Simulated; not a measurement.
# PdO2Ag2, HSE06: a self-consistent calculation at fixed positions

Program: an electronic-structure code (development build), plane waves with its own PAW datasets. The cell is strained, with displaced atoms. It was generated, and needn't be a real material.

## Input

Lengths are in Å, energies in eV and positions fractional. Keys for the starting density, mixing and convergence are left out.

```yaml
crystal:
  lattice:
    - [-0.076347, 3.068505, -0.097871]
    - [4.50212, -0.115617, -0.043859]
    - [2.260535, 1.637462, -5.052872]
  atoms:
    - { symbol: Pd, position: [0.013034, 0.989256, 0.018874], spin: 1.0 }
    - { symbol: O, position: [0.366042, 0.872445, 0.28201] }
    - { symbol: O, position: [0.636743, 0.130592, 0.730812] }
    - { symbol: Ag, position: [0.38093, 0.38994, 0.262616] }
    - { symbol: Ag, position: [0.517895, 0.622073, 0.736477] }
kpoints:
  mp_grid: { grid: [4, 3, 2], shift: [0, 0, 0] }
magnetization:
  spin_polarized: true
scf:
  occupations: { method: fermi_dirac }
hamiltonian:
  pseudopotentials: { kind: paw }
  xc: hse06
basis:
  ecutwfc: 420
```

## Result

The hybrid ran on the mesh above. Its free energy and density were then corrected to a 6×5×4 mesh, by adding the change that a PBE run showed between the two meshes.

- Free energy: -23292.9453 eV per cell, -4658.5891 eV per atom (its zero depends on the PAW datasets)
- Valence electrons: 68
- k-points at the start of the run: 14
- Spin: collinear, with every site's spin moment under 0.01 μB

Electrons near each atom are the smooth valence density's integral over a sphere (radii in Å: Pd 1.40, O 0.95, Ag 1.40). The spheres may overlap, only waves up to 11 Å⁻¹ are summed, and the values aren't ionic charges.

| Atom | Electrons |
|---|---|
| Pd 1 | 17.61 |
| O 2 | 5.65 |
| O 3 | 5.60 |
| Ag 4 | 18.04 |
| Ag 5 | 18.02 |

Long-wave Fourier components of the smooth valence density, as its integral over the cell times exp(-iG·r), in electrons:

| h k l | d, Å | Re | Im |
|---|---|---|---|
| 0 0 1 | 4.973 | 10.6 | -1.69 |
| 0 1 1 | 4.132 | 1.96 | -0.37 |
| 0 1 0 | 4.065 | -1.49 | 1.70 |
| 1 0 1 | 2.980 | -2.48 | -4.75 |
| 1 0 0 | 2.873 | -15.7 | -7.85 |
| 0 1 2 | 2.697 | 22.8 | -1.75 |
| 0 1 -1 | 2.641 | 20.0 | 1.04 |
| 1 -1 0 | 2.593 | 22.3 | 5.98 |
| 0 0 2 | 2.487 | -19.1 | -1.87 |
| 1 1 1 | 2.472 | 20.3 | 4.47 |
| 1 -1 1 | 2.340 | 2.65 | -5.10 |
| 1 0 2 | 2.325 | 33.4 | 2.77 |
| 1 1 2 | 2.272 | -0.13 | -5.37 |
| 1 -1 -1 | 2.260 | 14.2 | 1.26 |

This state isn't known to be the ground state.
